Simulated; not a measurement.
# SiMn6Sn6, PBE: a self-consistent calculation at fixed positions

Program: an electronic-structure code (development build), plane waves with its own PAW datasets. The cell is a known structure type with other elements put in, then strained and with its atoms displaced. It was generated, and needn't be a real material.

## Input

Lengths are in Å, energies in eV and positions fractional. Keys for the starting density, mixing and convergence are left out.

```yaml
crystal:
  lattice:
    - [5.519263, 0.02574, 0.042938]
    - [-2.737339, 4.839215, -0.146317]
    - [0.06703, -0.225048, 8.717545]
  atoms:
    - { symbol: Si, position: [0.952476, 0.996749, 0.03156] }
    - { symbol: Mn, position: [0.500174, 0.976672, 0.254897] }
    - { symbol: Mn, position: [0.515305, 0.512402, 0.240019] }
    - { symbol: Mn, position: [0.000928, 0.513053, 0.300663] }
    - { symbol: Mn, position: [0.003139, 0.547433, 0.77244] }
    - { symbol: Mn, position: [0.479551, 0.520104, 0.75801] }
    - { symbol: Mn, position: [0.496503, 0.024632, 0.746872] }
    - { symbol: Sn, position: [0.282941, 0.625529, 0.497635] }
    - { symbol: Sn, position: [0.653971, 0.346219, 0.50176] }
    - { symbol: Sn, position: [0.302166, 0.633921, 0.998559] }
    - { symbol: Sn, position: [0.650477, 0.271981, 0.996923] }
    - { symbol: Sn, position: [0.017572, 0.988508, 0.366389] }
    - { symbol: Sn, position: [0.04109, 0.020084, 0.614044] }
kpoints:
  mp_grid: { grid: [4, 4, 2], shift: [0.0, 0.0, 0.0] }
magnetization:
  spin_polarized: false
scf:
  occupations: { method: fermi_dirac }
  lower_state_search: "off"
hamiltonian:
  pseudopotentials: { kind: paw }
  xc: pbe
basis:
  ecutwfc: 420
```

## Result

- Free energy: -60162.2486 eV per cell, -4627.8653 eV per atom (its zero depends on the PAW datasets)
- Energy extrapolated to zero smearing: -60161.8495 eV per cell
- Valence electrons: 178
- k-points at the start of the run: 20
- Spin: not polarised

Electrons near each atom are the smooth valence density's integral over a sphere (radii in Å: Si 1.40, Mn 1.40, Sn 1.40). The spheres may overlap, only waves up to 11 Å⁻¹ are summed, and the values aren't ionic charges.

| Atom | Electrons |
|---|---|
| Si 1 | 2.81 |
| Mn 2 | 14.46 |
| Mn 3 | 14.44 |
| Mn 4 | 14.92 |
| Mn 5 | 14.49 |
| Mn 6 | 14.48 |
| Mn 7 | 14.51 |
| Sn 8 | 12.67 |
| Sn 9 | 12.51 |
| Sn 10 | 12.48 |
| Sn 11 | 12.45 |
| Sn 12 | 12.77 |
| Sn 13 | 12.69 |

Long-wave Fourier components of the smooth valence density, as its integral over the cell times exp(-iG·r), in electrons:

| h k l | d, Å | Re | Im |
|---|---|---|---|
| 0 0 1 | 8.708 | -16.6 | -0.90 |
| 0 1 0 | 4.847 | -23.9 | 2.88 |
| 1 0 0 | 4.816 | -20.1 | -7.56 |
| 1 -1 0 | 4.776 | -24.5 | -3.78 |
| 0 0 2 | 4.354 | -27.4 | 10.9 |
| 0 1 -1 | 4.331 | -9.88 | 0.77 |
| 1 -1 1 | 4.258 | -8.59 | 3.94 |
| 1 0 -1 | 4.236 | -20.7 | 4.65 |
| 1 0 1 | 4.194 | -12.8 | 2.34 |
| 0 1 1 | 4.145 | -5.22 | -1.79 |
| 1 -1 -1 | 4.120 | -14.4 | 7.23 |
| 0 1 -2 | 3.326 | 5.63 | 0.35 |
| 1 -1 2 | 3.282 | 3.10 | -8.67 |
| 1 0 -2 | 3.249 | 11.3 | -10.9 |

This state isn't known to be the ground state.
